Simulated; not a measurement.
# Hg2O6B2, a composed functional: a self-consistent calculation at fixed positions

Program: an electronic-structure code (development build), plane waves with its own PAW datasets. The cell is a known structure type with other elements put in, then strained and with its atoms displaced. It was generated, and needn't be a real material.

## Input

Lengths are in Å, energies in eV and positions fractional. Keys for the starting density, mixing and convergence are left out.

```yaml
crystal:
  lattice:
    - [2.430591, 4.363607, -0.074027]
    - [-2.39802, 4.344802, -0.113204]
    - [-2.367065, 1.326627, 5.067827]
  atoms:
    - { symbol: Hg, position: [0.02207, 0.96765, 0.025661] }
    - { symbol: Hg, position: [0.501175, 0.990469, 0.519982] }
    - { symbol: O, position: [0.981502, 0.738075, 0.742914] }
    - { symbol: O, position: [0.250445, 0.174418, 0.780076] }
    - { symbol: O, position: [0.523856, 0.502035, 0.733853] }
    - { symbol: O, position: [0.061157, 0.213549, 0.244222] }
    - { symbol: O, position: [0.70914, 0.801361, 0.222431] }
    - { symbol: O, position: [0.483612, 0.478264, 0.251613] }
    - { symbol: B, position: [0.250683, 0.495313, 0.725814] }
    - { symbol: B, position: [0.73972, 0.514003, 0.259259] }
kpoints:
  mp_grid: { grid: [3, 3, 2], shift: [0, 0, 0] }
magnetization:
  spin_polarized: false
scf:
  occupations: { method: gaussian, width: 0.0135 }
hamiltonian:
  pseudopotentials: { kind: paw }
  xc:
    exchange: pbe
    correlation: pbe
    exx: { coeff: 0.424, omega: 0.287 }
basis:
  ecutwfc: 420
```

## Result

The hybrid ran on the mesh above. Its free energy and density were then corrected to a 5×5×4 mesh, by adding the change that a PBE run showed between the two meshes.

- Free energy: -31345.5017 eV per cell, -3134.5502 eV per atom (its zero depends on the PAW datasets)
- Valence electrons: 82
- k-points at the start of the run: 10
- Spin: not polarised

Electrons near each atom are the smooth valence density's integral over a sphere (radii in Å: Hg 1.40, O 0.95, B 1.15). The spheres may overlap, only waves up to 11 Å⁻¹ are summed, and the values aren't ionic charges.

| Atom | Electrons |
|---|---|
| Hg 1 | 18.62 |
| Hg 2 | 18.69 |
| O 3 | 5.96 |
| O 4 | 5.76 |
| O 5 | 5.84 |
| O 6 | 5.74 |
| O 7 | 5.94 |
| O 8 | 5.87 |
| B 9 | 5.28 |
| B 10 | 5.17 |

Long-wave Fourier components of the smooth valence density, as its integral over the cell times exp(-iG·r), in electrons:

| h k l | d, Å | Re | Im |
|---|---|---|---|
| 0 0 1 | 5.114 | 0.86 | -0.64 |
| 1 1 0 | 4.235 | -1.45 | -1.46 |
| 1 0 0 | 4.076 | -1.97 | -3.22 |
| 0 1 1 | 4.021 | 0.29 | 0.30 |
| 0 1 0 | 3.746 | 20.1 | 3.74 |
| 1 0 -1 | 3.720 | 19.9 | 0.11 |
| 1 1 1 | 3.715 | 18.0 | -2.78 |
| 1 1 -1 | 2.942 | 28.8 | 3.79 |
| 1 0 1 | 2.834 | 30.6 | -3.67 |
| 0 1 2 | 2.785 | 32.6 | -2.46 |
| 0 0 2 | 2.557 | -4.45 | -7.55 |
| 0 1 -1 | 2.522 | 1.78 | 2.20 |
| 2 1 0 | 2.495 | 10.9 | -0.32 |
| 1 0 -2 | 2.494 | -1.11 | -0.17 |

This state isn't known to be the ground state.
